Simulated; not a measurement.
# Ba6N4Ge4, r2SCAN: a self-consistent calculation at fixed positions

Program: an electronic-structure code (development build), plane waves with its own PAW datasets. The cell is strained, with displaced atoms. It was generated, and needn't be a real material. It carries a charge of +1 e.

## Input

Lengths are in Å, energies in eV and positions fractional. Keys for the starting density, mixing and convergence are left out.

```yaml
crystal:
  lattice:
    - [9.58607, -0.010163, -0.000885]
    - [-0.004275, 4.003041, -0.008402]
    - [-4.03614, -0.01501, 9.275523]
  atoms:
    - { symbol: Ba, position: [0.038041, 0.279681, 0.173833] }
    - { symbol: Ba, position: [0.982518, 0.736425, 0.846992] }
    - { symbol: "N", position: [0.071716, 0.241315, 0.682466] }
    - { symbol: "N", position: [0.917743, 0.765382, 0.308358] }
    - { symbol: "N", position: [0.192389, 0.223734, 0.990844] }
    - { symbol: "N", position: [0.801601, 0.757085, 0.984087] }
    - { symbol: Ge, position: [0.231413, 0.262081, 0.846001] }
    - { symbol: Ge, position: [0.746597, 0.732235, 0.162528] }
    - { symbol: Ge, position: [0.406732, 0.255113, 0.432877] }
    - { symbol: Ge, position: [0.578725, 0.716408, 0.555196] }
    - { symbol: Ba, position: [0.628763, 0.28091, 0.85273] }
    - { symbol: Ba, position: [0.393105, 0.750765, 0.155032] }
    - { symbol: Ba, position: [0.801577, 0.256163, 0.441338] }
    - { symbol: Ba, position: [0.19304, 0.763685, 0.54757] }
kpoints:
  mp_grid: { grid: [2, 5, 2], shift: [0.5, 0.0, 0.0] }
magnetization:
  spin_polarized: false
scf:
  occupations: { method: gaussian, width: 0.0109 }
  lower_state_search: "off"
hamiltonian:
  pseudopotentials: { kind: paw }
  xc: r2scan
total_charge: 1
basis:
  ecutwfc: 500
```

## Result

- Free energy: -54555.5369 eV per cell, -3896.8241 eV per atom (its zero depends on the PAW datasets)
- Energy extrapolated to zero smearing: -54555.5367 eV per cell
- Valence electrons: 135
- k-points at the start of the run: 10
- Spin: not polarised

Electrons near each atom are the smooth valence density's integral over a sphere (radii in Å: Ba 1.40, N 1.02, Ge 1.40). The spheres may overlap, only waves up to 11 Å⁻¹ are summed, and the values aren't ionic charges.

| Atom | Electrons |
|---|---|
| Ba 1 | 7.38 |
| Ba 2 | 7.45 |
| N 3 | 4.87 |
| N 4 | 4.92 |
| N 5 | 5.04 |
| N 6 | 4.74 |
| Ge 7 | 14.27 |
| Ge 8 | 13.57 |
| Ge 9 | 12.93 |
| Ge 10 | 12.87 |
| Ba 11 | 7.42 |
| Ba 12 | 7.36 |
| Ba 13 | 7.38 |
| Ba 14 | 7.35 |

Long-wave Fourier components of the smooth valence density, as the integral over the cell of the density times exp(-iG·r), in electrons:

| h k l | d, Å | Re | Im |
|---|---|---|---|
| 0 0 1 | 9.275 | -1.62 | -2.02 |
| 1 0 0 | 8.790 | 0.28 | -0.67 |
| 1 0 -1 | 8.226 | 3.40 | -1.92 |
| 1 0 1 | 5.395 | 31.1 | 3.16 |
| 1 0 -2 | 5.009 | -26.6 | -3.44 |
| 2 0 -1 | 4.777 | -41.6 | -3.02 |
| 0 0 2 | 4.638 | 10.1 | 4.48 |
| 2 0 0 | 4.395 | -10.6 | -3.88 |
| 2 0 -2 | 4.113 | 9.72 | 3.53 |
| 0 1 0 | 4.003 | -5.45 | -0.17 |
| 0 1 -1 | 3.681 | -13.0 | 0.52 |
| 0 1 1 | 3.670 | 14.1 | -0.53 |
| 1 -1 0 | 3.648 | 32.9 | -0.48 |
| 1 1 0 | 3.638 | -27.8 | -4.83 |

This state isn't known to be the ground state.
